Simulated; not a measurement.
# Na2O6B2, PBEsol: a self-consistent calculation at fixed positions

Program: an electronic-structure code (development build), plane waves with its own PAW datasets. The cell is a known structure type with other elements put in, then strained and with its atoms displaced. It was generated, and needn't be a real material.

## Input

Lengths are in Å, energies in eV and positions fractional. Keys for the starting density, mixing and convergence are left out.

```yaml
crystal:
  lattice:
    - [2.304818, 4.005647, -0.000226]
    - [-2.308374, 4.0077, 0.002174]
    - [-2.30975, 1.337781, 4.92564]
  atoms:
    - { symbol: Na, position: [0.00582, 0.020232, 0.00367] }
    - { symbol: Na, position: [0.510171, 0.968739, 0.494017] }
    - { symbol: O, position: [0.968866, 0.800524, 0.730501] }
    - { symbol: O, position: [0.26032, 0.180473, 0.740681] }
    - { symbol: O, position: [0.535313, 0.493184, 0.732927] }
    - { symbol: O, position: [0.049938, 0.189619, 0.258351] }
    - { symbol: O, position: [0.740231, 0.795345, 0.246032] }
    - { symbol: O, position: [0.454722, 0.517003, 0.241339] }
    - { symbol: B, position: [0.233204, 0.521278, 0.740279] }
    - { symbol: B, position: [0.733825, 0.530452, 0.238684] }
kpoints:
  mp_grid: { grid: [5, 5, 4], shift: [0.0, 0.0, 0.0] }
magnetization:
  spin_polarized: false
scf:
  occupations: { method: methfessel_paxton, width: 0.2891 }
  lower_state_search: "off"
hamiltonian:
  pseudopotentials: { kind: paw }
  xc: pbesol
basis:
  ecutwfc: 420
```

## Result

- Free energy: -6616.0335 eV per cell, -661.6033 eV per atom (its zero depends on the PAW datasets)
- Energy extrapolated to zero smearing: -6616.0286 eV per cell
- Valence electrons: 60
- k-points at the start of the run: 51
- Spin: not polarised

Electrons near each atom are the smooth valence density's integral over a sphere (radii in Å: Na 1.40, O 0.95, B 1.15). The spheres may overlap, only waves up to 11 Å⁻¹ are summed, and the values aren't ionic charges.

| Atom | Electrons |
|---|---|
| Na 1 | 9.39 |
| Na 2 | 9.50 |
| O 3 | 5.84 |
| O 4 | 5.54 |
| O 5 | 5.72 |
| O 6 | 5.60 |
| O 7 | 5.84 |
| O 8 | 5.72 |
| B 9 | 5.73 |
| B 10 | 5.80 |

Long-wave Fourier components of the smooth valence density, as the integral over the cell of the density times exp(-iG·r), in electrons:

| h k l | d, Å | Re | Im |
|---|---|---|---|
| 0 0 1 | 4.924 | -1.40 | -0.55 |
| 1 1 0 | 3.866 | 1.13 | -2.85 |
| 0 1 1 | 3.862 | 0.80 | -2.29 |
| 1 0 0 | 3.857 | -0.63 | -0.62 |
| 1 1 1 | 3.523 | 5.82 | 0.33 |
| 1 0 -1 | 3.516 | 5.89 | -0.85 |
| 0 1 0 | 3.515 | 8.22 | 1.74 |
| 1 1 -1 | 2.715 | 19.0 | -1.08 |
| 0 1 2 | 2.715 | 18.2 | 0.82 |
| 1 0 1 | 2.711 | 18.5 | 0.05 |
| 0 0 2 | 2.462 | -11.9 | -2.42 |
| 1 1 2 | 2.378 | 0.32 | -2.60 |
| 1 0 -2 | 2.377 | 0.41 | 0.77 |
| 0 1 -1 | 2.375 | -0.58 | -1.78 |

This state isn't known to be the ground state.
